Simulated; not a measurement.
# V6Co4, r2SCAN +U: a self-consistent calculation at fixed positions

Program: an electronic-structure code (development build), plane waves with its own PAW datasets. The cell is a known structure type with other elements put in, at an estimated volume. It was generated, and needn't be a real material.

## Input

Lengths are in Å, energies in eV and positions fractional. Keys for the starting density, mixing and convergence are left out.

```yaml
crystal:
  lattice:
    - [6.50692695, 0.0, 0.0]
    - [0.0, 6.50692695, 0.0]
    - [0.0, 0.0, 3.26895794]
  atoms:
    - { symbol: V, position: [0.0, 0.0, 0.0] }
    - { symbol: V, position: [0.5, 0.5, 0.0] }
    - { symbol: V, position: [0.18, 0.68, 0.5] }
    - { symbol: V, position: [0.32, 0.18, 0.5] }
    - { symbol: V, position: [0.82, 0.32, 0.5] }
    - { symbol: V, position: [0.68, 0.82, 0.5] }
    - { symbol: Co, position: [0.38, 0.88, 0.0] }
    - { symbol: Co, position: [0.12, 0.38, 0.0] }
    - { symbol: Co, position: [0.62, 0.12, 0.0] }
    - { symbol: Co, position: [0.88, 0.62, 0.0] }
kpoints:
  mp_grid: { grid: [3, 3, 6], shift: [0.0, 0.0, 0.0] }
magnetization:
  spin_polarized: false
scf:
  occupations: { method: fermi_dirac }
  lower_state_search: "off"
hamiltonian:
  pseudopotentials: { kind: paw }
  xc: r2scan
  hubbard:
    projectors: all-electron-ortho-atomic
    sites:
      - { species: Co, l: d, u_eff: 6.46 }
      - { species: V, l: d, u_eff: 1.68 }
basis:
  ecutwfc: 500
```

## Result

- Free energy: -37993.9510 eV per cell, -3799.3951 eV per atom (its zero depends on the PAW datasets)
- Energy extrapolated to zero smearing: -37993.6852 eV per cell
- Valence electrons: 146
- k-points at the start of the run: 12
- Spin: not polarised

Electrons near each atom are the smooth valence density's integral over a sphere (radii in Å: V 1.40, Co 1.39). The spheres may overlap, only waves up to 11 Å⁻¹ are summed, and the values aren't ionic charges.

| Atom | Electrons |
|---|---|
| V 1 | 12.09 |
| V 2 | 12.09 |
| V 3 | 12.14 |
| V 4 | 12.14 |
| V 5 | 12.14 |
| V 6 | 12.14 |
| Co 7 | 17.25 |
| Co 8 | 17.25 |
| Co 9 | 17.25 |
| Co 10 | 17.25 |

Eigenvalues of the Hubbard occupation matrices (for one spin):

- V 1 3d: 0.26 0.37 0.40 0.40 0.48
- V 2 3d: 0.26 0.37 0.40 0.40 0.48
- V 3 3d: 0.21 0.29 0.41 0.47 0.54
- V 4 3d: 0.21 0.29 0.41 0.47 0.54
- V 5 3d: 0.21 0.29 0.41 0.47 0.54
- V 6 3d: 0.21 0.29 0.41 0.47 0.54
- Co 7 3d: 0.75 0.81 0.81 0.83 0.87
- Co 8 3d: 0.75 0.81 0.81 0.83 0.87
- Co 9 3d: 0.75 0.81 0.81 0.83 0.87
- Co 10 3d: 0.75 0.81 0.81 0.83 0.87

Long-wave Fourier components of the smooth valence density, as its integral over the cell times exp(-iG·r), in electrons:

| h k l | d, Å | Re | Im |
|---|---|---|---|
| 1 1 0 | 4.601 | -18.3 | 0.00 |
| 1 -1 0 | 4.601 | -18.3 | 0.00 |
| 0 0 1 | 3.269 | 35.6 | 0.00 |
| 0 2 0 | 3.253 | -1.55 | 0.00 |
| 2 0 0 | 3.253 | -1.55 | 0.00 |
| 1 2 0 | 2.910 | 11.7 | 0.00 |
| 1 -2 0 | 2.910 | -11.7 | 0.00 |
| 2 1 0 | 2.910 | -11.7 | 0.00 |
| 2 -1 0 | 2.910 | 11.7 | 0.00 |
| 1 1 1 | 2.665 | -4.86 | 0.00 |
| 1 1 -1 | 2.665 | -4.86 | 0.00 |
| 1 -1 1 | 2.665 | -4.86 | 0.00 |
| 1 -1 -1 | 2.665 | -4.86 | 0.00 |
| 0 2 1 | 2.306 | 32.5 | 0.00 |

This state isn't known to be the ground state.
